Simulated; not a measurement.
# Pb4Cl8, PBE: a self-consistent calculation at fixed positions

Program: an electronic-structure code (development build), plane waves with its own PAW datasets. The cell is a slab in vacuum. It was generated, and needn't be a real material.

## Input

Lengths are in Å, energies in eV and positions fractional. Keys for the starting density, mixing and convergence are left out.

```yaml
crystal:
  lattice:
    - [7.55302, 0.0, 0.0]
    - [-0.129368, -8.950341, 0.0]
    - [0.0, 0.0, 13.200671]
  atoms:
    - { symbol: Pb, position: [0.269382, 0.096943, 0.255792] }
    - { symbol: Pb, position: [0.731586, 0.906343, 0.087272] }
    - { symbol: Pb, position: [0.237674, 0.59566, 0.09134] }
    - { symbol: Pb, position: [0.763673, 0.421764, 0.270057] }
    - { symbol: Cl, position: [0.87455, 0.086473, 0.265912] }
    - { symbol: Cl, position: [0.138289, 0.945174, 0.082724] }
    - { symbol: Cl, position: [0.650649, 0.567844, 0.087786] }
    - { symbol: Cl, position: [0.355846, 0.446453, 0.25235] }
    - { symbol: Cl, position: [0.468175, 0.838604, 0.253077] }
    - { symbol: Cl, position: [0.5321, 0.166923, 0.081441] }
    - { symbol: Cl, position: [0.030485, 0.341431, 0.090035] }
    - { symbol: Cl, position: [0.994782, 0.671705, 0.258142] }
kpoints:
  mp_grid: { grid: [3, 2, 1], shift: [0.5, 0.5, 0.0] }
magnetization:
  spin_polarized: false
scf:
  occupations: { method: fermi_dirac }
  lower_state_search: "off"
hamiltonian:
  pseudopotentials: { kind: paw }
  xc: pbe
basis:
  ecutwfc: 420
```

## Result

- Free energy: -56273.1338 eV per cell, -4689.4278 eV per atom (its zero depends on the PAW datasets)
- Energy extrapolated to zero smearing: -56273.1338 eV per cell
- Valence electrons: 112
- k-points at the start of the run: 3
- Spin: not polarised

Electrons near each atom are the smooth valence density's integral over a sphere (radii in Å: Pb 1.40, Cl 1.28). The spheres may overlap, only waves up to 11 Å⁻¹ are summed, and the values aren't ionic charges.

| Atom | Electrons |
|---|---|
| Pb 1 | 11.72 |
| Pb 2 | 11.70 |
| Pb 3 | 11.76 |
| Pb 4 | 11.69 |
| Cl 5 | 6.15 |
| Cl 6 | 6.16 |
| Cl 7 | 6.16 |
| Cl 8 | 6.19 |
| Cl 9 | 6.16 |
| Cl 10 | 6.14 |
| Cl 11 | 6.15 |
| Cl 12 | 6.15 |

Long-wave Fourier components of the smooth valence density, as its integral over the cell times exp(-iG·r), in electrons:

| h k l | d, Å | Re | Im |
|---|---|---|---|
| 0 0 1 | 13.201 | 42.6 | -81.9 |
| 0 1 0 | 8.950 | -0.96 | 0.46 |
| 1 0 0 | 7.552 | 0.24 | -1.24 |
| 0 1 1 | 7.408 | -1.86 | 8.36 |
| 0 1 -1 | 7.408 | 3.61 | 5.56 |
| 0 0 2 | 6.600 | -25.7 | -36.9 |
| 1 0 1 | 6.555 | -2.41 | -1.43 |
| 1 0 -1 | 6.555 | 0.78 | -0.65 |
| 1 -1 0 | 5.814 | -2.08 | -0.05 |
| 1 1 0 | 5.731 | -1.76 | -1.18 |
| 1 -1 1 | 5.320 | -4.72 | 11.5 |
| 1 -1 -1 | 5.320 | 4.44 | 8.18 |
| 0 1 2 | 5.312 | 9.48 | 8.22 |
| 0 1 -2 | 5.312 | -6.22 | 9.30 |

This state isn't known to be the ground state.
